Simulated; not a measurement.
# Yb2Cr2O8, a composed functional +U: a self-consistent calculation at fixed positions

Program: an electronic-structure code (development build), plane waves with its own PAW datasets. The cell matches entry 1008141 of the Crystallography Open Database, at 1.037 times its volume per atom.

## Input

Lengths are in Å, energies in eV and positions fractional. Keys for the starting density, mixing and convergence are left out.

```yaml
crystal:
  lattice:
    - [-3.571762, 3.571762, 3.145661]
    - [3.571762, -3.571762, 3.145661]
    - [3.571762, 3.571762, -3.145661]
  atoms:
    - { symbol: Yb, position: [0.0, 0.0, 0.0] }
    - { symbol: Yb, position: [0.75, 0.25, 0.5] }
    - { symbol: Cr, position: [0.5, 0.5, 0.0] }
    - { symbol: Cr, position: [0.25, 0.75, 0.5] }
    - { symbol: O, position: [0.514, 0.332, 0.182] }
    - { symbol: O, position: [0.082, 0.4, 0.318] }
    - { symbol: O, position: [0.15, 0.332, 0.818] }
    - { symbol: O, position: [0.082, 0.764, 0.682] }
    - { symbol: O, position: [0.236, 0.918, 0.318] }
    - { symbol: O, position: [0.668, 0.486, 0.818] }
    - { symbol: O, position: [0.6, 0.918, 0.682] }
    - { symbol: O, position: [0.668, 0.85, 0.182] }
kpoints:
  mp_grid: { grid: [4, 4, 4], shift: [0.5, 0.5, 0.5] }
magnetization:
  spin_polarized: false
scf:
  occupations: { method: fermi_dirac, width: 0.1127 }
hamiltonian:
  pseudopotentials: { kind: paw }
  xc: { exchange: pbe, correlation: lda }
  hubbard:
    projectors: all-electron-ortho-atomic
    sites:
      - { species: Cr, l: d, u_eff: 4.16 }
      - { species: Yb, l: f, u_eff: 5.36 }
basis:
  ecutwfc: 420
```

## Result

- Free energy: -39161.3255 eV per cell, -3263.4438 eV per atom (its zero depends on the PAW datasets)
- Energy extrapolated to zero smearing: -39161.2469 eV per cell
- Valence electrons: 124
- k-points at the start of the run: 11
- Spin: not polarised

Electrons near each atom are the smooth valence density's integral over a sphere (radii in Å: Yb 1.40, Cr 1.40, O 0.95). The spheres may overlap, only waves up to 11 Å⁻¹ are summed, and the values aren't ionic charges.

| Atom | Electrons |
|---|---|
| Yb 1 | 22.17 |
| Yb 2 | 22.17 |
| Cr 3 | 16.39 |
| Cr 4 | 16.39 |
| O 5 | 5.74 |
| O 6 | 5.74 |
| O 7 | 5.74 |
| O 8 | 5.74 |
| O 9 | 5.74 |
| O 10 | 5.74 |
| O 11 | 5.74 |
| O 12 | 5.74 |

Eigenvalues of the Hubbard occupation matrices (for one spin):

- Yb 1 4f: 0.96 0.98 0.98 0.98 0.99 0.99 0.99
- Yb 2 4f: 0.96 0.98 0.98 0.98 0.99 0.99 0.99
- Cr 3 3d: 0.42 0.42 0.43 0.43 0.47
- Cr 4 3d: 0.42 0.42 0.43 0.43 0.47

Long-wave Fourier components of the smooth valence density, as its integral over the cell times exp(-iG·r), in electrons:

| h k l | d, Å | Re | Im |
|---|---|---|---|
| 0 1 0 | 4.721 | 6.64 | -6.64 |
| 0 1 -1 | 4.721 | 6.64 | 6.64 |
| 1 0 0 | 4.721 | 6.64 | 6.64 |
| 1 0 -1 | 4.721 | 6.64 | -6.64 |
| 1 -1 1 | 3.572 | 63.1 | 0.00 |
| 1 -1 -1 | 3.572 | 63.1 | 0.00 |
| 0 1 1 | 2.849 | 0.14 | 0.14 |
| 0 1 -2 | 2.849 | 0.14 | -0.14 |
| 1 0 1 | 2.849 | 0.14 | -0.14 |
| 1 0 -2 | 2.849 | 0.14 | 0.14 |
| 1 -2 0 | 2.849 | 0.14 | -0.14 |
| 1 -2 1 | 2.849 | 0.14 | 0.14 |
| 2 -1 0 | 2.849 | 0.14 | -0.14 |
| 2 -1 -1 | 2.849 | 0.14 | 0.14 |

This state isn't known to be the ground state.
